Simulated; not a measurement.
# Pt4In4Cl4, a composed functional: a self-consistent calculation at fixed positions

Program: an electronic-structure code (development build), plane waves with its own PAW datasets. The cell is a known structure type with other elements put in, at an estimated volume, with no exact symmetry. It was generated, and needn't be a real material.

## Input

Lengths are in Å, energies in eV and positions fractional. Keys for the starting density, mixing and convergence are left out.

```yaml
crystal:
  lattice:
    - [7.06129088, 0.12605918, -0.05934152]
    - [0.07570476, 4.35058106, -0.06668609]
    - [-0.06811258, -0.12745312, 7.93520436]
  atoms:
    - { symbol: Pt, position: [0.266509, 0.216857, 0.369387] }
    - { symbol: Pt, position: [0.225774, 0.735762, 0.876755] }
    - { symbol: Pt, position: [0.772956, 0.240311, 0.119096] }
    - { symbol: Pt, position: [0.708298, 0.751563, 0.623505] }
    - { symbol: In, position: [0.160442, 0.222347, 0.06654] }
    - { symbol: In, position: [0.341045, 0.760856, 0.566134] }
    - { symbol: In, position: [0.661691, 0.250295, 0.44254] }
    - { symbol: In, position: [0.833583, 0.742657, 0.933004] }
    - { symbol: Cl, position: [0.026552, 0.234453, 0.674559] }
    - { symbol: Cl, position: [0.440253, 0.743304, 0.176307] }
    - { symbol: Cl, position: [0.522616, 0.240392, 0.816643] }
    - { symbol: Cl, position: [0.965469, 0.751919, 0.303112] }
kpoints:
  mp_grid: { grid: [3, 4, 3], shift: [0.5, 0.0, 0.0] }
magnetization:
  spin_polarized: false
scf:
  occupations: { method: fermi_dirac }
  lower_state_search: "off"
hamiltonian:
  pseudopotentials: { kind: paw }
  xc: { exchange: r2scan, correlation: pbesol }
basis:
  ecutwfc: 500
```

## Result

- Free energy: -77032.4094 eV per cell, -6419.3674 eV per atom (its zero depends on the PAW datasets)
- Energy extrapolated to zero smearing: -77032.3142 eV per cell
- Valence electrons: 152
- k-points at the start of the run: 19
- Spin: not polarised

Electrons near each atom are the smooth valence density's integral over a sphere (radii in Å: Pt 1.40, In 1.40, Cl 1.28). The spheres may overlap, only waves up to 11 Å⁻¹ are summed, and the values aren't ionic charges.

| Atom | Electrons |
|---|---|
| Pt 1 | 17.00 |
| Pt 2 | 16.98 |
| Pt 3 | 16.97 |
| Pt 4 | 17.08 |
| In 5 | 11.53 |
| In 6 | 11.51 |
| In 7 | 11.48 |
| In 8 | 11.49 |
| Cl 9 | 6.19 |
| Cl 10 | 6.20 |
| Cl 11 | 6.20 |
| Cl 12 | 6.20 |

Long-wave Fourier components of the smooth valence density, as its integral over the cell times exp(-iG·r), in electrons:

| h k l | d, Å | Re | Im |
|---|---|---|---|
| 0 0 1 | 7.931 | 1.00 | 0.20 |
| 1 0 0 | 7.057 | -1.19 | -1.19 |
| 1 0 -1 | 5.315 | 20.5 | 2.05 |
| 1 0 1 | 5.231 | 16.8 | -3.12 |
| 0 1 0 | 4.347 | 5.15 | 0.43 |
| 0 0 2 | 3.966 | 13.6 | -1.85 |
| 0 1 -1 | 3.863 | 32.2 | 3.21 |
| 0 1 1 | 3.763 | -35.5 | -2.84 |
| 1 1 0 | 3.760 | 1.24 | -4.82 |
| 1 -1 0 | 3.645 | -0.58 | -0.72 |
| 2 0 0 | 3.529 | -46.6 | -1.95 |
| 1 0 -2 | 3.481 | -25.9 | 1.22 |
| 1 1 -1 | 3.445 | 11.6 | 4.13 |
| 1 0 2 | 3.434 | 23.9 | 4.14 |

This state isn't known to be the ground state.
